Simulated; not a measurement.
# Ti3Ga3Co6Te5As5, a composed functional: a self-consistent calculation at fixed positions

Program: an electronic-structure code (development build), plane waves with its own PAW datasets. The cell is a stack of two films. It was generated, and needn't be a real material.

## Input

Lengths are in Å, energies in eV and positions fractional. Keys for the starting density, mixing and convergence are left out.

```yaml
crystal:
  lattice:
    - [4.23268, 0.006033, -0.045217]
    - [2.111116, -3.620325, -0.091082]
    - [-0.30644, 0.535838, 28.684456]
  atoms:
    - { symbol: Ti, position: [0.941174, 0.776717, 0.017723] }
    - { symbol: Ti, position: [0.30402, 0.145467, 0.128744] }
    - { symbol: Ti, position: [0.6794, 0.416336, 0.24256] }
    - { symbol: Ga, position: [0.665252, 0.434063, 0.073186] }
    - { symbol: Ga, position: [0.925467, 0.785484, 0.183586] }
    - { symbol: Ga, position: [0.334842, 0.984724, 0.307744] }
    - { symbol: Co, position: [0.930983, 0.736564, 0.101019] }
    - { symbol: Co, position: [0.266665, 0.097915, 0.217404] }
    - { symbol: Co, position: [0.631736, 0.411739, 0.327848] }
    - { symbol: Co, position: [0.282309, 0.065566, 0.042025] }
    - { symbol: Co, position: [0.617712, 0.371415, 0.160715] }
    - { symbol: Co, position: [0.028217, 0.73497, 0.27006] }
    - { symbol: Te, position: [0.38298, 0.679565, 0.392882] }
    - { symbol: Te, position: [0.665252, 0.931745, 0.52151] }
    - { symbol: Te, position: [0.019173, 0.321941, 0.638256] }
    - { symbol: Te, position: [0.458954, 0.594901, 0.768635] }
    - { symbol: Te, position: [0.759199, 0.98517, 0.89987] }
    - { symbol: As, position: [0.042622, 0.260217, 0.452393] }
    - { symbol: As, position: [0.426459, 0.617446, 0.587895] }
    - { symbol: As, position: [0.675854, 0.057483, 0.710345] }
    - { symbol: As, position: [0.070502, 0.315381, 0.842875] }
    - { symbol: As, position: [0.429714, 0.742838, 0.964333] }
kpoints:
  mp_grid: { grid: [5, 5, 1], shift: [0.0, 0.5, 0.0] }
magnetization:
  spin_polarized: false
scf:
  occupations: { method: fermi_dirac }
  lower_state_search: "off"
hamiltonian:
  pseudopotentials: { kind: paw }
  xc:
    exchange: { pbe: { weight: 1.0, kappa: 0.592, mu: 0.2077 } }
    correlation: pbe
basis:
  ecutwfc: 420
```

## Result

- Free energy: -108569.2629 eV per cell, -4934.9665 eV per atom (its zero depends on the PAW datasets)
- Energy extrapolated to zero smearing: -108569.0166 eV per cell
- Valence electrons: 332
- k-points at the start of the run: 13
- Spin: not polarised

Electrons near each atom are the smooth valence density's integral over a sphere (radii in Å: Ti 1.40, Ga 1.40, Co 1.39, Te 1.40, As 1.40). The spheres may overlap, only waves up to 11 Å⁻¹ are summed, and the values aren't ionic charges.

| Atom | Electrons |
|---|---|
| Ti 1 | 11.04 |
| Ti 2 | 11.40 |
| Ti 3 | 11.33 |
| Ga 4 | 12.50 |
| Ga 5 | 12.62 |
| Ga 6 | 12.44 |
| Co 7 | 17.15 |
| Co 8 | 16.94 |
| Co 9 | 17.15 |
| Co 10 | 16.96 |
| Co 11 | 17.15 |
| Co 12 | 16.79 |
| Te 13 | 14.32 |
| Te 14 | 13.96 |
| Te 15 | 14.03 |
| Te 16 | 14.00 |
| Te 17 | 13.94 |
| As 18 | 13.73 |
| As 19 | 13.84 |
| As 20 | 13.80 |
| As 21 | 13.72 |
| As 22 | 14.04 |

Long-wave Fourier components of the smooth valence density, as its integral over the cell times exp(-iG·r), in electrons:

| h k l | d, Å | Re | Im |
|---|---|---|---|
| 0 0 1 | 28.664 | 33.6 | -65.5 |
| 0 0 2 | 14.332 | -21.1 | -32.5 |
| 0 0 3 | 9.555 | -0.16 | 3.11 |
| 0 0 4 | 7.166 | 0.85 | -15.0 |
| 0 0 5 | 5.733 | -7.69 | -11.0 |
| 0 0 6 | 4.777 | -8.43 | -1.43 |
| 0 0 7 | 4.095 | 4.83 | -20.9 |
| 1 0 0 | 3.659 | -14.4 | 4.04 |
| 1 1 0 | 3.648 | 10.9 | -22.5 |
| 1 1 -1 | 3.636 | -6.42 | 22.7 |
| 1 0 1 | 3.630 | 1.76 | -0.11 |
| 1 0 -1 | 3.630 | 18.2 | 5.69 |
| 0 1 0 | 3.621 | 1.14 | 5.82 |
| 0 1 -1 | 3.610 | 8.02 | 7.55 |

This state isn't known to be the ground state.
